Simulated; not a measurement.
# O2Na2H2Hg3Eu, r2SCAN: a self-consistent calculation at fixed positions

Program: an electronic-structure code (development build), plane waves with its own PAW datasets. The cell is a stack of two films. It was generated, and needn't be a real material.

## Input

Lengths are in Å, energies in eV and positions fractional. Keys for the starting density, mixing and convergence are left out.

```yaml
crystal:
  lattice:
    - [3.952744, 0.010071, 0.009486]
    - [0.010063, 3.947409, 0.007011]
    - [0.02561, 0.018942, 10.682962]
  atoms:
    - { symbol: O, position: [0.605983, 0.2487, 0.085995] }
    - { symbol: O, position: [0.966691, 0.732007, 0.300196] }
    - { symbol: Na, position: [0.403049, 0.195803, 0.316491] }
    - { symbol: Na, position: [0.150453, 0.718389, 0.06775] }
    - { symbol: H, position: [0.406291, 0.212941, 0.150538] }
    - { symbol: H, position: [0.171469, 0.714222, 0.232562] }
    - { symbol: Hg, position: [0.06251, 0.121956, 0.842234] }
    - { symbol: Hg, position: [0.558153, 0.625684, 0.843002] }
    - { symbol: Hg, position: [0.552825, 0.134231, 0.55842] }
    - { symbol: Eu, position: [0.057799, 0.611251, 0.561588] }
kpoints:
  mp_grid: { grid: [5, 5, 2], shift: [0.5, 0.5, 0.5] }
magnetization:
  spin_polarized: false
scf:
  occupations: { method: fermi_dirac }
  lower_state_search: standard
hamiltonian:
  pseudopotentials: { kind: paw }
  xc: r2scan
basis:
  ecutwfc: 500
```

## Result

- Free energy: -54401.9451 eV per cell, -5440.1945 eV per atom (its zero depends on the PAW datasets)
- Energy extrapolated to zero smearing: -54401.8656 eV per cell
- Valence electrons: 109
- k-points at the start of the run: 25
- Spin: not polarised

Electrons near each atom are the smooth valence density's integral over a sphere (radii in Å: O 0.95, Na 1.40, H 0.66, Hg 1.40, Eu 1.40). The spheres may overlap, only waves up to 11 Å⁻¹ are summed, and the values aren't ionic charges.

| Atom | Electrons |
|---|---|
| O 1 | 5.66 |
| O 2 | 5.65 |
| Na 3 | 8.40 |
| Na 4 | 8.34 |
| H 5 | 0.92 |
| H 6 | 0.86 |
| Hg 7 | 18.68 |
| Hg 8 | 18.67 |
| Hg 9 | 18.91 |
| Eu 10 | 14.89 |

Long-wave Fourier components of the smooth valence density, as its integral over the cell times exp(-iG·r), in electrons:

| h k l | d, Å | Re | Im |
|---|---|---|---|
| 0 0 1 | 10.683 | -3.38 | 23.1 |
| 0 0 2 | 5.341 | 6.00 | 7.59 |
| 1 0 0 | 3.953 | -4.41 | -6.32 |
| 0 1 0 | 3.947 | 1.76 | -3.25 |
| 1 0 1 | 3.713 | -0.28 | -2.31 |
| 0 1 1 | 3.707 | -2.93 | 5.92 |
| 1 0 -1 | 3.701 | 7.96 | -2.41 |
| 0 1 -1 | 3.698 | -2.84 | 7.18 |
| 0 0 3 | 3.561 | -27.0 | 21.5 |
| 1 0 2 | 3.185 | -0.72 | 1.57 |
| 0 1 2 | 3.180 | -0.89 | 1.76 |
| 1 0 -2 | 3.170 | -2.92 | -0.02 |
| 0 1 -2 | 3.169 | -1.32 | -2.32 |
| 1 1 0 | 2.800 | 1.01 | 13.8 |

This state isn't known to be the ground state.
